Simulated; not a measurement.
# F8Cs2As2, PBE: a self-consistent calculation at fixed positions

Program: an electronic-structure code (development build), plane waves with its own PAW datasets. The cell matches entry 7117910 of the Crystallography Open Database, at 1.030 times its volume per atom. It carries a charge of +1 e.

## Input

Lengths are in Å, energies in eV and positions fractional. Keys for the starting density, mixing and convergence are left out.

```yaml
crystal:
  lattice:
    - [6.662963, 0.0, 0.0]
    - [0.0, 4.921316, 0.0]
    - [-3.202133, 0.0, 7.957517]
  atoms:
    - { symbol: F, position: [0.5457, 0.956, 0.704] }
    - { symbol: F, position: [0.4543, 0.456, 0.296] }
    - { symbol: Cs, position: [0.09711, 0.7934, 0.78213] }
    - { symbol: Cs, position: [0.90289, 0.2934, 0.21787] }
    - { symbol: F, position: [0.494, 0.3642, 0.8738] }
    - { symbol: F, position: [0.506, 0.8642, 0.1262] }
    - { symbol: As, position: [0.54168, 0.2912, 0.68915] }
    - { symbol: As, position: [0.45832, 0.7912, 0.31085] }
    - { symbol: F, position: [0.8398, 0.315, 0.8337] }
    - { symbol: F, position: [0.1602, 0.815, 0.1663] }
    - { symbol: F, position: [0.2339, 0.283, 0.5867] }
    - { symbol: F, position: [0.7661, 0.783, 0.4133] }
kpoints:
  mp_grid: { grid: [3, 4, 3], shift: [0.5, 0.0, 0.0] }
magnetization:
  spin_polarized: false
scf:
  occupations: { method: fermi_dirac, width: 0.0218 }
  lower_state_search: "off"
hamiltonian:
  pseudopotentials: { kind: paw }
  xc: pbe
total_charge: 1
basis:
  ecutwfc: 420
```

## Result

- Free energy: -27528.5925 eV per cell, -2294.0494 eV per atom (its zero depends on the PAW datasets)
- Energy extrapolated to zero smearing: -27528.5768 eV per cell
- Valence electrons: 103
- k-points at the start of the run: 15
- Spin: not polarised

Electrons near each atom are the smooth valence density's integral over a sphere (radii in Å: F 0.96, Cs 1.40, As 1.40). The spheres may overlap, only waves up to 11 Å⁻¹ are summed, and the values aren't ionic charges.

| Atom | Electrons |
|---|---|
| F 1 | 6.80 |
| F 2 | 6.80 |
| Cs 3 | 6.67 |
| Cs 4 | 6.67 |
| F 5 | 6.72 |
| F 6 | 6.72 |
| As 7 | 15.47 |
| As 8 | 15.47 |
| F 9 | 6.66 |
| F 10 | 6.66 |
| F 11 | 6.66 |
| F 12 | 6.66 |

Long-wave Fourier components of the smooth valence density, as the integral over the cell of the density times exp(-iG·r), in electrons:

| h k l | d, Å | Re | Im |
|---|---|---|---|
| 0 0 1 | 7.957 | -6.36 | 0.00 |
| 1 0 0 | 6.181 | -31.7 | 0.00 |
| 1 0 -1 | 6.110 | 13.2 | 0.00 |
| 0 1 1 | 4.186 | 31.0 | -2.99 |
| 0 1 -1 | 4.186 | -31.0 | 2.99 |
| 1 0 1 | 4.183 | 1.21 | 0.00 |
| 1 0 -2 | 4.117 | 27.2 | 0.00 |
| 0 0 2 | 3.979 | -35.6 | 0.00 |
| 1 1 0 | 3.850 | 6.81 | -0.92 |
| 1 -1 0 | 3.850 | -6.81 | -0.92 |
| 1 1 -1 | 3.833 | 37.6 | -4.35 |
| 1 -1 -1 | 3.833 | -37.6 | -4.35 |
| 2 0 -1 | 3.331 | -7.69 | 0.00 |
| 1 1 1 | 3.187 | -7.98 | -4.89 |

This state isn't known to be the ground state.
